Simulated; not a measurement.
# O8Li2Fe2P2, PBE: a self-consistent calculation at fixed positions

Program: an electronic-structure code (development build), plane waves with its own PAW datasets. The cell is strained, with displaced atoms. It was generated, and needn't be a real material.

## Input

Lengths are in Å, energies in eV and positions fractional. Keys for the starting density, mixing and convergence are left out.

```yaml
crystal:
  lattice:
    - [2.822105, 4.235472, 0.048333]
    - [2.80215, -4.222124, -0.020674]
    - [-0.030841, -0.05147, -6.198109]
  atoms:
    - { symbol: O, position: [0.681064, 0.747149, 0.748792] }
    - { symbol: O, position: [0.301956, 0.268436, 0.249773] }
    - { symbol: O, position: [0.734489, 0.716166, 0.249717] }
    - { symbol: O, position: [0.227799, 0.319245, 0.764075] }
    - { symbol: Li, position: [0.66859, 0.300699, 0.735141] }
    - { symbol: Li, position: [0.30125, 0.683108, 0.243192] }
    - { symbol: Fe, position: [0.960292, 0.956354, 0.015472] }
    - { symbol: Fe, position: [0.983346, 0.016726, 0.507623] }
    - { symbol: P, position: [0.34205, 0.651864, 0.750469] }
    - { symbol: P, position: [0.627989, 0.355894, 0.207142] }
    - { symbol: O, position: [0.233543, 0.767697, 0.002235] }
    - { symbol: O, position: [0.742288, 0.218523, 0.450327] }
    - { symbol: O, position: [0.771608, 0.282544, 0.026109] }
    - { symbol: O, position: [0.238244, 0.715297, 0.561639] }
kpoints:
  mp_grid: { grid: [4, 4, 3], shift: [0.0, 0.0, 0.0] }
magnetization:
  spin_polarized: false
scf:
  occupations: { method: fermi_dirac }
  lower_state_search: "off"
hamiltonian:
  pseudopotentials: { kind: paw }
  xc: pbe
basis:
  ecutwfc: 420
```

## Result

- Free energy: -15421.0570 eV per cell, -1101.5041 eV per atom (its zero depends on the PAW datasets)
- Energy extrapolated to zero smearing: -15420.9257 eV per cell
- Valence electrons: 96
- k-points at the start of the run: 26
- Spin: not polarised

Electrons near each atom are the smooth valence density's integral over a sphere (radii in Å: O 0.95, Li 1.40, Fe 1.40, P 1.39). The spheres may overlap, only waves up to 11 Å⁻¹ are summed, and the values aren't ionic charges.

| Atom | Electrons |
|---|---|
| O 1 | 5.81 |
| O 2 | 5.81 |
| O 3 | 5.74 |
| O 4 | 5.85 |
| Li 5 | 3.37 |
| Li 6 | 4.18 |
| Fe 7 | 15.58 |
| Fe 8 | 15.43 |
| P 9 | 9.35 |
| P 10 | 8.11 |
| O 11 | 5.72 |
| O 12 | 5.70 |
| O 13 | 5.93 |
| O 14 | 6.08 |

Long-wave Fourier components of the smooth valence density, as its integral over the cell times exp(-iG·r), in electrons:

| h k l | d, Å | Re | Im |
|---|---|---|---|
| 0 0 1 | 6.197 | 1.87 | -1.22 |
| 1 0 0 | 4.693 | 18.8 | 3.99 |
| 0 1 0 | 4.673 | 16.7 | 2.74 |
| 1 -1 0 | 4.228 | 20.2 | 5.49 |
| 1 0 -1 | 3.773 | -4.33 | 1.07 |
| 0 1 1 | 3.733 | -5.26 | 2.92 |
| 0 1 -1 | 3.729 | 2.56 | 5.92 |
| 1 0 1 | 3.711 | 5.18 | 1.32 |
| 1 -1 -1 | 3.520 | 7.51 | -4.28 |
| 1 -1 1 | 3.466 | -7.23 | -7.16 |
| 0 0 2 | 3.099 | 14.0 | -6.22 |
| 1 1 0 | 2.812 | 27.3 | 7.00 |
| 1 0 -2 | 2.607 | 29.0 | 7.06 |
| 0 1 2 | 2.584 | 29.8 | -0.23 |

This state isn't known to be the ground state.
